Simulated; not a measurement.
# Sc2Ge4Si2Li, PBE: a self-consistent calculation at fixed positions

Program: an electronic-structure code (development build), plane waves with its own PAW datasets. The cell is a known structure type with other elements put in, at an estimated volume. It was generated, and needn't be a real material.

## Input

Lengths are in Å, energies in eV and positions fractional. Keys for the starting density, mixing and convergence are left out.

```yaml
crystal:
  lattice:
    - [4.002264, 0.0, 0.0]
    - [2.001132, -10.168022, 0.0]
    - [0.0, 0.0, -4.218681]
  atoms:
    - { symbol: Sc, position: [0.16537, 0.66926, 0.0] }
    - { symbol: Sc, position: [0.83463, 0.33074, 0.0] }
    - { symbol: Ge, position: [0.05651, 0.88698, 0.5] }
    - { symbol: Ge, position: [0.94349, 0.11302, 0.5] }
    - { symbol: Ge, position: [0.4433, 0.1134, 0.0] }
    - { symbol: Ge, position: [0.5567, 0.8866, 0.0] }
    - { symbol: Si, position: [0.28647, 0.42706, 0.5] }
    - { symbol: Si, position: [0.71353, 0.57294, 0.5] }
    - { symbol: Li, position: [0.0, 0.0, 0.0] }
kpoints:
  mp_grid: { grid: [5, 2, 4], shift: [0.0, 0.5, 0.0] }
magnetization:
  spin_polarized: false
scf:
  occupations: { method: fermi_dirac }
  lower_state_search: "off"
hamiltonian:
  pseudopotentials: { kind: paw }
  xc: pbe
basis:
  ecutwfc: 420
```

## Result

- Free energy: -22928.7523 eV per cell, -2547.6391 eV per atom (its zero depends on the PAW datasets)
- Energy extrapolated to zero smearing: -22928.6977 eV per cell
- Valence electrons: 89
- k-points at the start of the run: 15
- Spin: not polarised

Electrons near each atom are the smooth valence density's integral over a sphere (radii in Å: Sc 1.40, Ge 1.40, Si 1.40, Li 1.40). The spheres may overlap, only waves up to 11 Å⁻¹ are summed, and the values aren't ionic charges.

| Atom | Electrons |
|---|---|
| Sc 1 | 9.35 |
| Sc 2 | 9.35 |
| Ge 3 | 13.00 |
| Ge 4 | 13.00 |
| Ge 5 | 13.05 |
| Ge 6 | 13.05 |
| Si 7 | 3.19 |
| Si 8 | 3.19 |
| Li 9 | 3.98 |

Long-wave Fourier components of the smooth valence density, as its integral over the cell times exp(-iG·r), in electrons:

| h k l | d, Å | Re | Im |
|---|---|---|---|
| 0 1 0 | 10.168 | 27.1 | 0.00 |
| 0 2 0 | 5.084 | 3.43 | 0.00 |
| 0 0 1 | 4.219 | 14.0 | 0.00 |
| 1 0 0 | 3.927 | 9.03 | 0.00 |
| 1 1 0 | 3.927 | 9.03 | 0.00 |
| 0 1 1 | 3.897 | -1.82 | 0.00 |
| 0 1 -1 | 3.897 | -1.82 | 0.00 |
| 1 2 0 | 3.446 | -9.79 | 0.00 |
| 1 -1 0 | 3.446 | -9.79 | 0.00 |
| 0 3 0 | 3.389 | -6.83 | 0.00 |
| 0 2 1 | 3.247 | -6.71 | 0.00 |
| 0 2 -1 | 3.247 | -6.71 | 0.00 |
| 1 0 1 | 2.874 | -26.9 | 0.00 |
| 1 0 -1 | 2.874 | -26.9 | 0.00 |

This state isn't known to be the ground state.
